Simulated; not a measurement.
# Ho4Sb2, a composed functional: a self-consistent calculation at fixed positions

Program: an electronic-structure code (development build), plane waves with its own PAW datasets. The cell is a known structure type with other elements put in, at an estimated volume. It was generated, and needn't be a real material.

## Input

Lengths are in Å, energies in eV and positions fractional. Keys for the starting density, mixing and convergence are left out.

```yaml
crystal:
  lattice:
    - [5.412451, 0.0, 0.0]
    - [-2.706226, 4.687321, 0.0]
    - [0.0, 0.0, 6.779047]
  atoms:
    - { symbol: Ho, position: [0.0, 0.0, 0.0] }
    - { symbol: Ho, position: [0.0, 0.0, 0.5] }
    - { symbol: Ho, position: [0.3333, 0.6667, 0.75] }
    - { symbol: Ho, position: [0.6666, 0.3333, 0.25] }
    - { symbol: Sb, position: [0.3333, 0.6667, 0.25] }
    - { symbol: Sb, position: [0.6666, 0.3333, 0.75] }
kpoints:
  mp_grid: { grid: [4, 4, 3], shift: [0.0, 0.0, 0.0] }
magnetization:
  spin_polarized: false
scf:
  occupations: { method: fermi_dirac }
  lower_state_search: "off"
hamiltonian:
  pseudopotentials: { kind: paw }
  xc: { exchange: pbe, correlation: lda }
basis:
  ecutwfc: 420
```

## Result

- Free energy: -58669.1785 eV per cell, -9778.1964 eV per atom (its zero depends on the PAW datasets)
- Energy extrapolated to zero smearing: -58667.8956 eV per cell
- Valence electrons: 114
- k-points at the start of the run: 14
- Spin: not polarised

Electrons near each atom are the smooth valence density's integral over a sphere (radii in Å: Ho 1.40, Sb 1.40). The spheres may overlap, only waves up to 11 Å⁻¹ are summed, and the values aren't ionic charges.

| Atom | Electrons |
|---|---|
| Ho 1 | 19.03 |
| Ho 2 | 19.03 |
| Ho 3 | 19.05 |
| Ho 4 | 19.05 |
| Sb 5 | 13.27 |
| Sb 6 | 13.27 |

Long-wave Fourier components of the smooth valence density, as its integral over the cell times exp(-iG·r), in electrons:

| h k l | d, Å | Re | Im |
|---|---|---|---|
| 0 1 0 | 4.687 | 5.21 | 0.00 |
| 1 0 0 | 4.687 | 5.20 | -0.01 |
| 1 -1 0 | 4.687 | 5.20 | -0.01 |
| 0 1 1 | 3.855 | -8.64 | 0.00 |
| 0 1 -1 | 3.855 | 8.64 | 0.00 |
| 1 -1 1 | 3.855 | -8.64 | 0.00 |
| 1 -1 -1 | 3.855 | 8.64 | 0.00 |
| 1 0 1 | 3.855 | 8.64 | 0.00 |
| 1 0 -1 | 3.855 | -8.64 | 0.00 |
| 0 0 2 | 3.389 | -19.9 | 0.00 |
| 0 1 2 | 2.747 | 46.7 | 0.00 |
| 0 1 -2 | 2.747 | 46.7 | 0.00 |
| 1 0 2 | 2.747 | 46.7 | 0.01 |
| 1 0 -2 | 2.747 | 46.7 | 0.01 |

This state isn't known to be the ground state.
